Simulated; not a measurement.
# NaCoZr2F10As, r2SCAN +U: a self-consistent calculation at fixed positions

Program: an electronic-structure code (development build), plane waves with its own PAW datasets. The cell is a crystal's, with a point defect. It was generated, and needn't be a real material.

## Input

Lengths are in Å, energies in eV and positions fractional. Keys for the starting density, mixing and convergence are left out.

```yaml
crystal:
  lattice:
    - [4.69424, 3.505955, 0.059924]
    - [4.663036, -3.463867, 0.016988]
    - [3.480062, -0.028477, -7.116684]
  atoms:
    - { symbol: Na, position: [0.021134, 0.978385, 0.001762] }
    - { symbol: Co, position: [0.984996, 0.988892, 0.503387] }
    - { symbol: Zr, position: [0.507963, 0.49872, 0.7615] }
    - { symbol: Zr, position: [0.479018, 0.518541, 0.234695] }
    - { symbol: F, position: [0.49609, 0.498043, 0.508118] }
    - { symbol: F, position: [0.319914, 0.674644, 0.005791] }
    - { symbol: F, position: [0.651519, 0.343792, 0.995226] }
    - { symbol: F, position: [0.250189, 0.248551, 0.35294] }
    - { symbol: F, position: [0.757151, 0.75739, 0.640092] }
    - { symbol: F, position: [0.260648, 0.259924, 0.902355] }
    - { symbol: F, position: [0.729022, 0.732669, 0.118417] }
    - { symbol: As, position: [0.210984, 0.828776, 0.690332] }
    - { symbol: F, position: [0.182209, 0.79145, 0.328982] }
    - { symbol: F, position: [0.770221, 0.204501, 0.301382] }
    - { symbol: F, position: [0.809954, 0.235129, 0.68484] }
kpoints:
  mp_grid: { grid: [4, 4, 3], shift: [0.0, 0.0, 0.0] }
magnetization:
  spin_polarized: false
scf:
  occupations: { method: fermi_dirac, width: 0.0865 }
  lower_state_search: "off"
hamiltonian:
  pseudopotentials: { kind: paw }
  xc: r2scan
  hubbard:
    projectors: all-electron-ortho-atomic
    sites: [{ species: Co, l: d, u_eff: 6.09 }]
total_charge: -1
basis:
  ecutwfc: 500
```

## Result

- Free energy: -27977.4644 eV per cell, -1865.1643 eV per atom (its zero depends on the PAW datasets)
- Energy extrapolated to zero smearing: -27977.4471 eV per cell
- Valence electrons: 136
- k-points at the start of the run: 26
- Spin: not polarised

Electrons near each atom are the smooth valence density's integral over a sphere (radii in Å: Na 1.40, Co 1.39, Zr 1.40, F 0.96, As 1.40). The spheres may overlap, only waves up to 11 Å⁻¹ are summed, and the values aren't ionic charges.

| Atom | Electrons |
|---|---|
| Na 1 | 8.45 |
| Co 2 | 16.70 |
| Zr 3 | 10.55 |
| Zr 4 | 10.06 |
| F 5 | 6.81 |
| F 6 | 6.79 |
| F 7 | 6.79 |
| F 8 | 6.73 |
| F 9 | 6.77 |
| F 10 | 6.76 |
| F 11 | 6.76 |
| As 12 | 14.70 |
| F 13 | 6.77 |
| F 14 | 6.74 |
| F 15 | 6.76 |

Eigenvalues of the Hubbard occupation matrices (for one spin):

- Co 2 3d: 0.09 0.67 0.99 0.99 1.00

Long-wave Fourier components of the smooth valence density, as its integral over the cell times exp(-iG·r), in electrons:

| h k l | d, Å | Re | Im |
|---|---|---|---|
| 0 0 1 | 7.145 | -10.1 | 6.83 |
| 1 0 0 | 5.410 | -0.01 | -7.35 |
| 0 1 0 | 5.339 | 1.49 | 8.30 |
| 0 1 1 | 5.009 | -19.4 | 0.29 |
| 1 0 1 | 5.005 | -10.1 | 1.47 |
| 1 1 1 | 4.608 | -7.93 | 4.98 |
| 1 1 0 | 4.220 | 60.9 | -0.13 |
| 1 0 -1 | 3.846 | -14.9 | -2.92 |
| 0 1 -1 | 3.793 | -7.17 | -5.37 |
| 1 1 2 | 3.599 | -1.19 | 0.24 |
| 0 0 2 | 3.572 | 4.01 | -5.71 |
| 1 -1 0 | 3.485 | 33.4 | -7.18 |
| 0 1 2 | 3.454 | 39.6 | -2.85 |
| 1 0 2 | 3.433 | 35.1 | 1.04 |

This state isn't known to be the ground state.
